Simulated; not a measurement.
# Sr2Re2Sb2, a composed functional: a self-consistent calculation at fixed positions

Program: an electronic-structure code (development build), plane waves with its own PAW datasets. The cell is a known structure type with other elements put in, at an estimated volume. It was generated, and needn't be a real material.

## Input

Lengths are in Å, energies in eV and positions fractional. Keys for the starting density, mixing and convergence are left out.

```yaml
crystal:
  lattice:
    - [4.273276, 0.0, 0.0]
    - [0.0, 4.273276, 0.0]
    - [0.0, 0.0, 8.261081]
  atoms:
    - { symbol: Sr, position: [0.0, 0.5, 0.2] }
    - { symbol: Sr, position: [0.5, 0.0, 0.8] }
    - { symbol: Re, position: [0.0, 0.0, 0.0] }
    - { symbol: Re, position: [0.5, 0.5, 0.0] }
    - { symbol: Sb, position: [0.0, 0.5, 0.7] }
    - { symbol: Sb, position: [0.5, 0.0, 0.3] }
kpoints:
  mp_grid: { grid: [3, 3, 1], shift: [0, 0, 0] }
magnetization:
  spin_polarized: false
scf:
  occupations: { method: fermi_dirac }
hamiltonian:
  pseudopotentials: { kind: paw }
  xc: { preset: r2scan0, exx: 0.206 }
basis:
  ecutwfc: 500
```

## Result

The hybrid ran on the mesh above. Its free energy and density were then corrected to a 4×4×2 mesh, by adding the change that an r2SCAN run showed between the two meshes.

- Free energy: -41853.3227 eV per cell, -6975.5538 eV per atom (its zero depends on the PAW datasets)
- Valence electrons: 80
- k-points at the start of the run: 3
- Spin: not polarised

Electrons near each atom are the smooth valence density's integral over a sphere (radii in Å: Sr 1.40, Re 1.40, Sb 1.40). The spheres may overlap, only waves up to 11 Å⁻¹ are summed, and the values aren't ionic charges.

| Atom | Electrons |
|---|---|
| Sr 1 | 8.55 |
| Sr 2 | 8.55 |
| Re 3 | 13.67 |
| Re 4 | 13.67 |
| Sb 5 | 13.03 |
| Sb 6 | 13.03 |

Long-wave Fourier components of the smooth valence density, as its integral over the cell times exp(-iG·r), in electrons:

| h k l | d, Å | Re | Im |
|---|---|---|---|
| 0 0 1 | 8.261 | 24.5 | 0.00 |
| 0 0 2 | 4.130 | -6.66 | 0.00 |
| 0 1 1 | 3.796 | 0.00 | -8.72 |
| 0 1 -1 | 3.796 | 0.00 | 8.72 |
| 1 0 1 | 3.796 | 0.00 | 8.72 |
| 1 0 -1 | 3.796 | 0.00 | -8.72 |
| 1 1 0 | 3.022 | -10.3 | 0.00 |
| 1 -1 0 | 3.022 | -10.3 | 0.00 |
| 0 1 2 | 2.970 | 0.00 | 15.7 |
| 0 1 -2 | 2.970 | 0.00 | -15.7 |
| 1 0 2 | 2.970 | 0.00 | -15.7 |
| 1 0 -2 | 2.970 | 0.00 | 15.7 |
| 1 1 1 | 2.838 | 18.0 | 0.00 |
| 1 1 -1 | 2.838 | 18.0 | 0.00 |

This state isn't known to be the ground state.
